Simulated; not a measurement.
# F6ReK2, r2SCAN: a self-consistent calculation at fixed positions

Program: an electronic-structure code (development build), plane waves with its own PAW datasets. The cell is strained, with displaced atoms. It was generated, and needn't be a real material.

## Input

Lengths are in Å, energies in eV and positions fractional. Keys for the starting density, mixing and convergence are left out.

```yaml
crystal:
  lattice:
    - [2.992778, 5.157574, 0.004359]
    - [-2.964931, 5.141496, 0.019942]
    - [-0.012222, 0.011004, 4.677235]
  atoms:
    - { symbol: F, position: [0.145454, 0.641302, 0.792092] }
    - { symbol: F, position: [0.154869, 0.169781, 0.797576] }
    - { symbol: F, position: [0.666525, 0.194809, 0.825349] }
    - { symbol: F, position: [0.834571, 0.332133, 0.262465] }
    - { symbol: F, position: [0.346385, 0.804978, 0.198952] }
    - { symbol: F, position: [0.864285, 0.822748, 0.224105] }
    - { symbol: Re, position: [0.01037, 0.99736, 0.037195] }
    - { symbol: K, position: [0.325326, 0.324154, 0.324177] }
    - { symbol: K, position: [0.639723, 0.68453, 0.699834] }
kpoints:
  mp_grid: { grid: [4, 4, 4], shift: [0.5, 0.5, 0.0] }
magnetization:
  spin_polarized: false
scf:
  occupations: { method: fermi_dirac }
  lower_state_search: "off"
hamiltonian:
  pseudopotentials: { kind: paw }
  xc: r2scan
basis:
  ecutwfc: 500
```

## Result

- Free energy: -18829.4763 eV per cell, -2092.1640 eV per atom (its zero depends on the PAW datasets)
- Energy extrapolated to zero smearing: -18829.3098 eV per cell
- Valence electrons: 75
- k-points at the start of the run: 32
- Spin: not polarised

Electrons near each atom are the smooth valence density's integral over a sphere (radii in Å: F 0.96, Re 1.40, K 1.40). The spheres may overlap, only waves up to 11 Å⁻¹ are summed, and the values aren't ionic charges.

| Atom | Electrons |
|---|---|
| F 1 | 6.69 |
| F 2 | 6.74 |
| F 3 | 6.72 |
| F 4 | 6.72 |
| F 5 | 6.77 |
| F 6 | 6.78 |
| Re 7 | 13.99 |
| K 8 | 7.80 |
| K 9 | 7.80 |

Long-wave Fourier components of the smooth valence density, as the integral over the cell of the density times exp(-iG·r), in electrons:

| h k l | d, Å | Re | Im |
|---|---|---|---|
| 1 0 0 | 5.169 | 12.3 | -1.36 |
| 1 1 0 | 5.149 | 11.6 | -0.53 |
| 0 1 0 | 5.145 | 8.67 | -0.17 |
| 0 0 1 | 4.677 | 14.7 | -2.82 |
| 0 1 1 | 3.473 | 13.9 | -1.67 |
| 1 0 -1 | 3.472 | 10.3 | 1.63 |
| 1 1 1 | 3.470 | 12.8 | -2.45 |
| 1 0 1 | 3.464 | 11.7 | -4.05 |
| 1 1 -1 | 3.454 | 13.0 | 4.22 |
| 0 1 -1 | 3.449 | 11.4 | 3.59 |
| 2 1 0 | 2.982 | 6.84 | 5.15 |
| 1 -1 0 | 2.979 | 6.92 | 0.46 |
| 1 2 0 | 2.967 | 7.01 | -2.44 |
| 2 0 0 | 2.584 | -6.97 | -1.48 |

This state isn't known to be the ground state.
